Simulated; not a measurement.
# Si, r2SCAN: a self-consistent calculation at fixed positions

Program: an electronic-structure code (development build), plane waves with its own PAW datasets. The system is an isolated atom, molecule or cluster in a periodic box.

## Input

Lengths are in Å, energies in eV and positions fractional. Keys for the starting density, mixing and convergence are left out.

```yaml
crystal:
  lattice:
    - [10.338762, 0.0, 0.0]
    - [0.0, 9.813087, 0.0]
    - [0.0, 0.0, 9.961096]
  atoms:
    - { symbol: Si, position: [0.5, 0.5, 0.5], spin: 2.0 }
kpoints:
  mp_grid: { grid: [1, 1, 1], shift: [0.0, 0.0, 0.0] }
magnetization:
  spin_polarized: true
scf:
  occupations: { method: fermi_dirac }
hamiltonian:
  pseudopotentials: { kind: paw }
  xc: r2scan
basis:
  ecutwfc: 500
```

## Result

- Free energy: -634.4037 eV per cell, -634.4037 eV per atom (its zero depends on the PAW datasets)
- Energy extrapolated to zero smearing: -634.3892 eV per cell
- Valence electrons: 4
- k-points at the start of the run: 1 (the crystal's symmetry wasn't imposed)
- Spin: collinear
- Total spin moment of the cell: about 2.0 μB

Electrons near each atom are the smooth valence density's integral over a sphere (radii in Å: Si 1.40). The spheres may overlap, only waves up to 11 Å⁻¹ are summed, and the values aren't ionic charges. The spin moments are the program's own, from other spheres that don't overlap.

| Atom | Electrons | Spin moment, μB |
|---|---|---|
| Si 1 | 2.56 | 2.00 |

Long-wave Fourier components of the smooth valence density, as its integral over the cell times exp(-iG·r), in electrons:

| h k l | d, Å | Re | Im |
|---|---|---|---|
| 1 0 0 | 10.339 | -3.53 | 0.00 |
| 0 0 1 | 9.961 | -3.51 | 0.00 |
| 0 1 0 | 9.813 | -3.50 | 0.00 |
| 1 0 1 | 7.173 | 3.19 | 0.00 |
| 1 0 -1 | 7.173 | 3.02 | 0.00 |
| 1 1 0 | 7.117 | 3.18 | 0.00 |
| 1 -1 0 | 7.117 | 3.00 | 0.00 |
| 0 1 1 | 6.991 | 3.18 | 0.00 |
| 0 1 -1 | 6.991 | 2.97 | 0.00 |
| 1 1 1 | 5.791 | -2.97 | 0.00 |
| 1 1 -1 | 5.791 | -2.63 | 0.00 |
| 1 -1 1 | 5.791 | -2.62 | 0.00 |
| 1 -1 -1 | 5.791 | -2.66 | 0.00 |
| 2 0 0 | 5.169 | 2.44 | 0.00 |

This state isn't known to be the ground state.
